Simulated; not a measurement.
# Li2SSeRb2, r2SCAN: a self-consistent calculation at fixed positions

Program: an electronic-structure code (development build), plane waves with its own PAW datasets. The cell is a crystal's, with a point defect. It was generated, and needn't be a real material.

## Input

Lengths are in Å, energies in eV and positions fractional. Keys for the starting density, mixing and convergence are left out.

```yaml
crystal:
  lattice:
    - [4.545769, -0.001265, -0.001782]
    - [-0.001265, 4.534485, 0.002672]
    - [-0.002923, 0.004382, 7.442593]
  atoms:
    - { symbol: Li, position: [0.995797, 0.99911, 0.007439] }
    - { symbol: Li, position: [0.501801, 0.498373, 0.002782] }
    - { symbol: S, position: [0.999933, 0.480825, 0.177627] }
    - { symbol: Se, position: [0.501882, 0.002883, 0.817165] }
    - { symbol: Rb, position: [0.003376, 0.501382, 0.652703] }
    - { symbol: Rb, position: [0.499864, 0.992602, 0.335111] }
kpoints:
  mp_grid: { grid: [4, 4, 3], shift: [0.5, 0.0, 0.5] }
magnetization:
  spin_polarized: false
scf:
  occupations: { method: fermi_dirac, width: 0.014 }
  lower_state_search: "off"
hamiltonian:
  pseudopotentials: { kind: paw }
  xc: r2scan
total_charge: -2
basis:
  ecutwfc: 500
```

## Result

- Free energy: -13342.6614 eV per cell, -2223.7769 eV per atom (its zero depends on the PAW datasets)
- Energy extrapolated to zero smearing: -13342.6587 eV per cell
- Valence electrons: 48
- k-points at the start of the run: 24
- Spin: not polarised

Electrons near each atom are the smooth valence density's integral over a sphere (radii in Å: Li 1.40, S 1.32, Se 1.40, Rb 1.40). The spheres may overlap, only waves up to 11 Å⁻¹ are summed, and the values aren't ionic charges.

| Atom | Electrons |
|---|---|
| Li 1 | 2.80 |
| Li 2 | 2.80 |
| S 3 | 5.40 |
| Se 4 | 15.20 |
| Rb 5 | 7.58 |
| Rb 6 | 7.59 |

Long-wave Fourier components of the smooth valence density, as its integral over the cell times exp(-iG·r), in electrons:

| h k l | d, Å | Re | Im |
|---|---|---|---|
| 0 0 1 | 7.443 | 5.36 | 8.37 |
| 1 0 0 | 4.546 | -9.10 | 0.12 |
| 0 1 0 | 4.535 | 9.12 | -0.46 |
| 1 0 -1 | 3.881 | -3.81 | 6.19 |
| 1 0 1 | 3.878 | -3.90 | -5.77 |
| 0 1 1 | 3.874 | 3.84 | 5.36 |
| 0 1 -1 | 3.870 | 3.90 | -6.26 |
| 0 0 2 | 3.721 | -10.5 | 5.79 |
| 1 -1 0 | 3.211 | -19.5 | 0.55 |
| 1 1 0 | 3.209 | -19.5 | -0.04 |
| 1 -1 -1 | 2.950 | 1.80 | 7.50 |
| 1 1 1 | 2.947 | 1.42 | -7.42 |
| 1 -1 1 | 2.947 | 2.73 | -7.50 |
| 1 1 -1 | 2.947 | 3.11 | 7.56 |

This state isn't known to be the ground state.
